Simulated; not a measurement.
# S4GeHgPb2, a composed functional: a self-consistent calculation at fixed positions

Program: an electronic-structure code (development build), plane waves with its own PAW datasets. The cell is a known structure type with other elements put in, at an estimated volume. It was generated, and needn't be a real material.

## Input

Lengths are in Å, energies in eV and positions fractional. Keys for the starting density, mixing and convergence are left out.

```yaml
crystal:
  lattice:
    - [0.0, 5.986731, 0.0]
    - [5.986731, 0.0, 0.0]
    - [2.993366, 2.993366, -5.750908]
  atoms:
    - { symbol: S, position: [0.4, 0.4, 0.7358] }
    - { symbol: S, position: [0.6, 0.1358, 0.2642] }
    - { symbol: S, position: [0.8642, 0.8642, 0.7358] }
    - { symbol: S, position: [0.1358, 0.6, 0.2642] }
    - { symbol: Ge, position: [0.5, 0.5, 0.0] }
    - { symbol: Hg, position: [0.0, 0.0, 0.0] }
    - { symbol: Pb, position: [0.75, 0.25, 0.5] }
    - { symbol: Pb, position: [0.25, 0.75, 0.5] }
kpoints:
  mp_grid: { grid: [4, 4, 3], shift: [0.0, 0.0, 0.5] }
magnetization:
  spin_polarized: false
scf:
  occupations: { method: gaussian, width: 0.0621 }
  lower_state_search: "off"
hamiltonian:
  pseudopotentials: { kind: paw }
  xc: { exchange: rpbe, correlation: lyp }
basis:
  ecutwfc: 420
```

## Result

- Free energy: -45551.2229 eV per cell, -5693.9029 eV per atom (its zero depends on the PAW datasets)
- Energy extrapolated to zero smearing: -45551.2170 eV per cell
- Valence electrons: 86
- k-points at the start of the run: 17
- Spin: not polarised

Electrons near each atom are the smooth valence density's integral over a sphere (radii in Å: S 1.32, Ge 1.40, Hg 1.40, Pb 1.40). The spheres may overlap, only waves up to 11 Å⁻¹ are summed, and the values aren't ionic charges.

| Atom | Electrons |
|---|---|
| S 1 | 5.46 |
| S 2 | 5.46 |
| S 3 | 5.46 |
| S 4 | 5.46 |
| Ge 5 | 12.77 |
| Hg 6 | 18.52 |
| Pb 7 | 12.22 |
| Pb 8 | 12.22 |

Long-wave Fourier components of the smooth valence density, as its integral over the cell times exp(-iG·r), in electrons:

| h k l | d, Å | Re | Im |
|---|---|---|---|
| 0 0 1 | 5.751 | 5.09 | 0.00 |
| 0 1 0 | 5.310 | 3.47 | 0.00 |
| 0 1 1 | 5.310 | 3.47 | 0.00 |
| 1 0 0 | 5.310 | 3.47 | 0.00 |
| 1 0 1 | 5.310 | 3.47 | 0.00 |
| 1 1 1 | 4.233 | 7.27 | 0.00 |
| 1 -1 0 | 4.233 | 7.27 | 0.00 |
| 1 1 0 | 3.409 | 40.8 | 12.9 |
| 1 1 2 | 3.409 | 40.8 | -12.9 |
| 1 -1 1 | 3.409 | 40.8 | 12.9 |
| 1 -1 -1 | 3.409 | 40.8 | -12.9 |
| 0 1 2 | 3.229 | 4.32 | 0.00 |
| 0 1 -1 | 3.229 | 4.31 | 0.00 |
| 1 0 2 | 3.229 | 4.32 | 0.00 |

This state isn't known to be the ground state.
